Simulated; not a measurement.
# LuO5RuBa2, a composed functional: a self-consistent calculation at fixed positions

Program: an electronic-structure code (development build), plane waves with its own PAW datasets. The cell is a crystal's, with a point defect. It was generated, and needn't be a real material.

## Input

Lengths are in Å, energies in eV and positions fractional. Keys for the starting density, mixing and convergence are left out.

```yaml
crystal:
  lattice:
    - [-0.04108, 4.070002, 4.002432]
    - [4.168697, -0.114629, 4.075981]
    - [4.190404, 4.165257, -0.136336]
  atoms:
    - { symbol: Lu, position: [0.003765, 0.992091, 0.992442] }
    - { symbol: O, position: [0.74682, 0.26861, 0.248722] }
    - { symbol: O, position: [0.271669, 0.739147, 0.73482] }
    - { symbol: O, position: [0.717934, 0.26523, 0.743635] }
    - { symbol: O, position: [0.286568, 0.269802, 0.722361] }
    - { symbol: O, position: [0.763697, 0.735251, 0.241451] }
    - { symbol: Ru, position: [0.517753, 0.49366, 0.491411] }
    - { symbol: Ba, position: [0.26099, 0.275928, 0.251304] }
    - { symbol: Ba, position: [0.76353, 0.747144, 0.749065] }
kpoints:
  mp_grid: { grid: [2, 2, 2], shift: [0, 0, 0] }
magnetization:
  spin_polarized: false
scf:
  occupations: { method: fermi_dirac }
hamiltonian:
  pseudopotentials: { kind: paw }
  xc: { preset: r2scan0, exx: 0.312 }
basis:
  ecutwfc: 500
```

## Result

The hybrid ran on the mesh above. Its free energy and density were then corrected to a 4×4×4 mesh, by adding the change that an r2SCAN run showed between the two meshes.

- Free energy: -35404.5542 eV per cell, -3933.8394 eV per atom (its zero depends on the PAW datasets)
- Valence electrons: 91
- k-points at the start of the run: 8
- Spin: not polarised

Electrons near each atom are the smooth valence density's integral over a sphere (radii in Å: Lu 1.40, O 0.95, Ru 1.40, Ba 1.40). The spheres may overlap, only waves up to 11 Å⁻¹ are summed, and the values aren't ionic charges.

| Atom | Electrons |
|---|---|
| Lu 1 | 23.18 |
| O 2 | 5.74 |
| O 3 | 5.74 |
| O 4 | 5.76 |
| O 5 | 5.77 |
| O 6 | 5.78 |
| Ru 7 | 15.77 |
| Ba 8 | 7.35 |
| Ba 9 | 7.35 |

Long-wave Fourier components of the smooth valence density, as its integral over the cell times exp(-iG·r), in electrons:

| h k l | d, Å | Re | Im |
|---|---|---|---|
| 0 0 1 | 4.902 | 6.81 | 5.85 |
| 0 1 0 | 4.867 | 4.37 | -4.91 |
| 1 0 0 | 4.752 | 5.71 | 6.55 |
| 1 1 1 | 4.690 | 6.54 | 7.24 |
| 0 1 1 | 4.200 | 26.2 | 4.32 |
| 1 0 1 | 4.171 | 37.2 | -1.08 |
| 1 1 0 | 4.103 | 26.6 | 2.78 |
| 0 1 -1 | 3.002 | 29.2 | 0.42 |
| 1 -1 0 | 2.967 | 28.6 | -4.96 |
| 1 0 -1 | 2.958 | 19.7 | 0.91 |
| 1 1 2 | 2.952 | 28.3 | 0.95 |
| 1 2 1 | 2.913 | 19.0 | 2.26 |
| 2 1 1 | 2.853 | 27.8 | -2.08 |
| 1 -1 1 | 2.549 | 7.63 | -3.64 |

This state isn't known to be the ground state.
